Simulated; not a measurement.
# F6NaVCs2, a composed functional: a self-consistent calculation at fixed positions

Program: an electronic-structure code (development build), plane waves with its own PAW datasets. The cell is a slab in vacuum. It was generated, and needn't be a real material.

## Input

Lengths are in Å, energies in eV and positions fractional. Keys for the starting density, mixing and convergence are left out.

```yaml
crystal:
  lattice:
    - [5.842777, 0.0, 0.0]
    - [-3.008283, -9.779723, 0.0]
    - [0.0, 0.0, 12.27352]
  atoms:
    - { symbol: F, position: [0.477609, 0.346724, 0.19867] }
    - { symbol: F, position: [0.44218, 0.857465, 0.166021] }
    - { symbol: F, position: [0.818417, 0.093299, 0.056965] }
    - { symbol: F, position: [0.838114, 0.606495, 0.072959] }
    - { symbol: F, position: [0.00475, 0.88309, 0.171233] }
    - { symbol: F, position: [0.333376, 0.598595, 0.071825] }
    - { symbol: Na, position: [0.535489, 0.457817, 0.018268] }
    - { symbol: V, position: [0.159524, 0.722644, 0.134895] }
    - { symbol: Cs, position: [0.318546, 0.074744, 0.079073] }
    - { symbol: Cs, position: [0.007665, 0.392352, 0.187035] }
kpoints:
  mp_grid: { grid: [3, 2, 1], shift: [0.5, 0.0, 0.0] }
magnetization:
  spin_polarized: true
scf:
  occupations: { method: fermi_dirac }
hamiltonian:
  pseudopotentials: { kind: paw }
  xc: { exchange: slater, correlation: pbe }
basis:
  ecutwfc: 420
```

## Result

- Free energy: -19883.8731 eV per cell, -1988.3873 eV per atom (its zero depends on the PAW datasets)
- Energy extrapolated to zero smearing: -19883.7653 eV per cell
- Valence electrons: 82
- k-points at the start of the run: 4
- Spin: collinear
- Total spin moment of the cell: about 2.0 μB

Electrons near each atom are the smooth valence density's integral over a sphere (radii in Å: F 0.96, Na 1.40, V 1.40, Cs 1.40). The spheres may overlap, only waves up to 11 Å⁻¹ are summed, and the values aren't ionic charges. The spin moments are the program's own, from other spheres that don't overlap.

| Atom | Electrons | Spin moment, μB |
|---|---|---|
| F 1 | 6.60 | 0.00 |
| F 2 | 6.61 | -0.04 |
| F 3 | 6.56 | -0.07 |
| F 4 | 6.64 | -0.02 |
| F 5 | 6.58 | -0.04 |
| F 6 | 6.64 | -0.01 |
| Na 7 | 8.35 | 0.00 |
| V 8 | 12.19 | 1.46 |
| Cs 9 | 6.70 | 0.00 |
| Cs 10 | 6.68 | 0.01 |

Long-wave Fourier components of the smooth valence density, as its integral over the cell times exp(-iG·r), in electrons:

| h k l | d, Å | Re | Im |
|---|---|---|---|
| 0 0 1 | 12.274 | 55.5 | -49.5 |
| 0 1 0 | 9.780 | -8.86 | 9.99 |
| 0 1 1 | 7.649 | 1.32 | 10.6 |
| 0 1 -1 | 7.649 | -14.7 | 4.68 |
| 0 0 2 | 6.137 | 6.36 | -54.2 |
| 1 -1 0 | 5.612 | -4.57 | -9.45 |
| 1 0 0 | 5.585 | -1.49 | -10.6 |
| 0 1 2 | 5.198 | 8.84 | 1.24 |
| 0 1 -2 | 5.198 | -18.2 | -2.41 |
| 1 -1 1 | 5.104 | -7.48 | 1.26 |
| 1 -1 -1 | 5.104 | 5.12 | -12.6 |
| 1 0 1 | 5.083 | -13.0 | -7.61 |
| 1 0 -1 | 5.083 | 7.32 | -2.09 |
| 0 2 0 | 4.890 | 4.61 | 1.64 |

This state isn't known to be the ground state.
